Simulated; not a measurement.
# Mo2Zn4, PBE: a self-consistent calculation at fixed positions

Program: an electronic-structure code (development build), plane waves with its own PAW datasets. The cell is a known structure type with other elements put in, at an estimated volume. It was generated, and needn't be a real material.

## Input

Lengths are in Å, energies in eV and positions fractional. Keys for the starting density, mixing and convergence are left out.

```yaml
crystal:
  lattice:
    - [2.842501, 0.0, 0.0]
    - [-1.421251, 2.461679, 0.0]
    - [0.0, 0.0, 11.342848]
  atoms:
    - { symbol: Mo, position: [0.3333, 0.6667, 0.25] }
    - { symbol: Mo, position: [0.6666, 0.3333, 0.75] }
    - { symbol: Zn, position: [0.3333, 0.6667, 0.625] }
    - { symbol: Zn, position: [0.6666, 0.3333, 0.125] }
    - { symbol: Zn, position: [0.3333, 0.6667, 0.875] }
    - { symbol: Zn, position: [0.6667, 0.3334, 0.375] }
kpoints:
  mp_grid: { grid: [7, 7, 2], shift: [0.0, 0.0, 0.0] }
magnetization:
  spin_polarized: false
scf:
  occupations: { method: fermi_dirac }
  lower_state_search: "off"
hamiltonian:
  pseudopotentials: { kind: paw }
  xc: pbe
basis:
  ecutwfc: 420
```

## Result

- Free energy: -23172.9719 eV per cell, -3862.1620 eV per atom (its zero depends on the PAW datasets)
- Energy extrapolated to zero smearing: -23172.9230 eV per cell
- Valence electrons: 76
- k-points at the start of the run: 50
- Spin: not polarised

Electrons near each atom are the smooth valence density's integral over a sphere (radii in Å: Mo 1.40, Zn 1.40). The spheres may overlap, only waves up to 11 Å⁻¹ are summed, and the values aren't ionic charges.

| Atom | Electrons |
|---|---|
| Mo 1 | 14.15 |
| Mo 2 | 14.15 |
| Zn 3 | 12.42 |
| Zn 4 | 12.42 |
| Zn 5 | 12.42 |
| Zn 6 | 12.42 |

Long-wave Fourier components of the smooth valence density, as its integral over the cell times exp(-iG·r), in electrons:

| h k l | d, Å | Re | Im |
|---|---|---|---|
| 0 0 2 | 5.671 | -23.6 | 0.00 |
| 0 0 4 | 2.836 | -17.9 | 0.00 |
| 0 1 0 | 2.462 | -20.9 | 0.00 |
| 1 -1 0 | 2.462 | -20.9 | -0.01 |
| 1 0 0 | 2.462 | -20.9 | 0.00 |
| 0 1 1 | 2.406 | -7.64 | 0.00 |
| 0 1 -1 | 2.406 | 7.65 | 0.00 |
| 1 -1 1 | 2.406 | -7.64 | 0.00 |
| 1 -1 -1 | 2.406 | 7.64 | 0.00 |
| 1 0 1 | 2.406 | 7.64 | 0.00 |
| 1 0 -1 | 2.406 | -7.65 | 0.00 |
| 0 1 2 | 2.258 | 5.45 | 0.00 |
| 0 1 -2 | 2.258 | 5.46 | 0.00 |
| 1 -1 2 | 2.258 | 5.46 | 0.00 |

This state isn't known to be the ground state.
